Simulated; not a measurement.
# PCuHf, a composed functional: a self-consistent calculation at fixed positions

Program: an electronic-structure code (development build), plane waves with its own PAW datasets. The cell is strained, with displaced atoms. It was generated, and needn't be a real material.

## Input

Lengths are in Å, energies in eV and positions fractional. Keys for the starting density, mixing and convergence are left out.

```yaml
crystal:
  lattice:
    - [1.92574, 3.355222, 0.003547]
    - [-1.927899, 3.356469, -0.001117]
    - [0.007561, 0.002275, 6.265158]
  atoms:
    - { symbol: P, position: [0.400752, 0.372742, 0.222375], spin: 0.0 }
    - { symbol: Cu, position: [0.340309, 0.271221, 0.635711], spin: 1.0 }
    - { symbol: Hf, position: [0.09425, 0.913082, 0.99889], spin: 0.0 }
kpoints:
  mp_grid: { grid: [3, 3, 2], shift: [0, 0, 0] }
magnetization:
  spin_polarized: true
scf:
  occupations: { method: fermi_dirac, width: 0.0122 }
hamiltonian:
  pseudopotentials: { kind: paw }
  xc:
    exchange: pbe
    correlation: pbe
    exx: { coeff: 0.486, omega: 0.113 }
basis:
  ecutwfc: 420
```

## Result

The hybrid ran on the mesh above. Its free energy and density were then corrected to a 5×5×3 mesh, by adding the change that a PBE run showed between the two meshes.

- Free energy: -23101.1990 eV per cell, -7700.3997 eV per atom (its zero depends on the PAW datasets)
- Valence electrons: 50
- k-points at the start of the run: 10
- Spin: collinear, with every site's spin moment under 0.01 μB

Electrons near each atom are the smooth valence density's integral over a sphere (radii in Å: P 1.39, Cu 1.40, Hf 1.40). The spheres may overlap, only waves up to 11 Å⁻¹ are summed, and the values aren't ionic charges.

| Atom | Electrons |
|---|---|
| P 1 | 4.70 |
| Cu 2 | 18.11 |
| Hf 3 | 23.71 |

Long-wave Fourier components of the smooth valence density, as its integral over the cell times exp(-iG·r), in electrons:

| h k l | d, Å | Re | Im |
|---|---|---|---|
| 0 0 1 | 6.265 | 12.2 | 9.52 |
| 1 1 0 | 3.356 | 7.03 | 11.4 |
| 0 1 0 | 3.343 | 11.9 | -7.26 |
| 1 0 0 | 3.341 | 5.20 | -24.5 |
| 0 0 2 | 3.133 | 13.7 | -15.3 |
| 1 1 1 | 2.959 | 19.1 | -15.2 |
| 1 1 -1 | 2.957 | 29.8 | 2.08 |
| 0 1 -1 | 2.951 | 5.78 | 18.2 |
| 1 0 1 | 2.951 | 27.3 | -6.21 |
| 0 1 1 | 2.947 | 25.2 | 17.8 |
| 1 0 -1 | 2.945 | 10.7 | 2.67 |
| 1 1 2 | 2.291 | 23.8 | 7.29 |
| 1 1 -2 | 2.289 | 6.87 | -12.0 |
| 1 0 2 | 2.288 | 2.38 | 1.18 |

This state isn't known to be the ground state.
